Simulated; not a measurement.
# Mg2Na2Si2, r2SCAN: a self-consistent calculation at fixed positions

Program: an electronic-structure code (development build), plane waves with its own PAW datasets. The cell is a known structure type with other elements put in, at an estimated volume. It was generated, and needn't be a real material.

## Input

Lengths are in Å, energies in eV and positions fractional. Keys for the starting density, mixing and convergence are left out.

```yaml
crystal:
  lattice:
    - [4.340487, 0.0, 0.0]
    - [0.0, 4.340487, 0.0]
    - [0.0, 0.0, 7.006422]
  atoms:
    - { symbol: Mg, position: [0.0, 0.0, 0.0] }
    - { symbol: Mg, position: [0.5, 0.5, 0.0] }
    - { symbol: Na, position: [0.5, 0.0, 0.6539] }
    - { symbol: Na, position: [0.0, 0.5, 0.3461] }
    - { symbol: Si, position: [0.5, 0.0, 0.2234] }
    - { symbol: Si, position: [0.0, 0.5, 0.7766] }
kpoints:
  mp_grid: { grid: [4, 4, 3], shift: [0.5, 0.5, 0.5] }
magnetization:
  spin_polarized: false
scf:
  occupations: { method: methfessel_paxton, width: 0.072 }
  lower_state_search: "off"
hamiltonian:
  pseudopotentials: { kind: paw }
  xc: r2scan
basis:
  ecutwfc: 500
```

## Result

- Free energy: -8107.6881 eV per cell, -1351.2814 eV per atom (its zero depends on the PAW datasets)
- Energy extrapolated to zero smearing: -8107.6883 eV per cell
- Valence electrons: 46
- k-points at the start of the run: 6
- Spin: not polarised

Electrons near each atom are the smooth valence density's integral over a sphere (radii in Å: Mg 1.40, Na 1.40, Si 1.40). The spheres may overlap, only waves up to 11 Å⁻¹ are summed, and the values aren't ionic charges.

| Atom | Electrons |
|---|---|
| Mg 1 | 9.09 |
| Mg 2 | 9.09 |
| Na 3 | 8.28 |
| Na 4 | 8.28 |
| Si 5 | 3.17 |
| Si 6 | 3.17 |

Long-wave Fourier components of the smooth valence density, as its integral over the cell times exp(-iG·r), in electrons:

| h k l | d, Å | Re | Im |
|---|---|---|---|
| 0 0 1 | 7.006 | 9.97 | 0.00 |
| 0 1 1 | 3.690 | 0.00 | 8.28 |
| 0 1 -1 | 3.690 | 0.00 | -8.28 |
| 1 0 1 | 3.690 | 0.00 | -8.28 |
| 1 0 -1 | 3.690 | 0.00 | 8.28 |
| 0 0 2 | 3.503 | 7.21 | 0.00 |
| 1 1 0 | 3.069 | -1.40 | 0.00 |
| 1 -1 0 | 3.069 | -1.40 | 0.00 |
| 1 1 1 | 2.811 | 20.8 | 0.00 |
| 1 1 -1 | 2.811 | 20.8 | 0.00 |
| 1 -1 1 | 2.811 | 20.8 | 0.00 |
| 1 -1 -1 | 2.811 | 20.8 | 0.00 |
| 0 1 2 | 2.726 | 0.00 | -12.5 |
| 0 1 -2 | 2.726 | 0.00 | 12.5 |

This state isn't known to be the ground state.
